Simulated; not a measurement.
# U2, r2SCAN: a self-consistent calculation at fixed positions

Program: an electronic-structure code (development build), plane waves with its own PAW datasets. The cell matches entry 1527120 of the Crystallography Open Database, at 1.000 times its volume per atom.

## Input

Lengths are in Å, energies in eV and positions fractional. Keys for the starting density, mixing and convergence are left out.

```yaml
crystal:
  lattice:
    - [1.4222, 2.93445, 0.0]
    - [1.4222, -2.93445, 0.0]
    - [0.0, 0.0, -4.9316]
  atoms:
    - { symbol: U, position: [0.10228, 0.89772, 0.75] }
    - { symbol: U, position: [0.89772, 0.10228, 0.25] }
kpoints:
  mp_grid: { grid: [7, 7, 4], shift: [0.5, 0.5, 0.0] }
magnetization:
  spin_polarized: false
scf:
  occupations: { method: gaussian, width: 0.2578 }
  lower_state_search: standard
hamiltonian:
  pseudopotentials: { kind: paw }
  xc: r2scan
basis:
  ecutwfc: 500
```

## Result

- Free energy: -28198.1725 eV per cell, -14099.0862 eV per atom (its zero depends on the PAW datasets)
- Energy extrapolated to zero smearing: -28198.1057 eV per cell
- Valence electrons: 28
- k-points at the start of the run: 48
- Spin: not polarised

Electrons near each atom are the smooth valence density's integral over a sphere (radii in Å: U 1.40). The spheres may overlap, only waves up to 11 Å⁻¹ are summed, and the values aren't ionic charges.

| Atom | Electrons |
|---|---|
| U 1 | 11.54 |
| U 2 | 11.54 |

Long-wave Fourier components of the smooth valence density, as the integral over the cell of the density times exp(-iG·r), in electrons:

| h k l | d, Å | Re | Im |
|---|---|---|---|
| 1 -1 0 | 2.934 | 2.99 | 0.00 |
| 0 1 0 | 2.560 | 6.38 | 0.00 |
| 1 0 0 | 2.560 | 6.38 | 0.00 |
| 1 -1 1 | 2.522 | 7.25 | 0.00 |
| 1 -1 -1 | 2.522 | -7.25 | 0.00 |
| 0 0 2 | 2.466 | -7.09 | 0.00 |
| 0 1 1 | 2.272 | -3.39 | 0.00 |
| 0 1 -1 | 2.272 | 3.39 | 0.00 |
| 1 0 1 | 2.272 | 3.39 | 0.00 |
| 1 0 -1 | 2.272 | -3.39 | 0.00 |
| 1 -1 2 | 1.888 | -0.77 | 0.00 |
| 1 -1 -2 | 1.888 | -0.77 | 0.00 |
| 0 1 2 | 1.776 | -1.65 | 0.00 |
| 0 1 -2 | 1.776 | -1.65 | 0.00 |

This state isn't known to be the ground state.
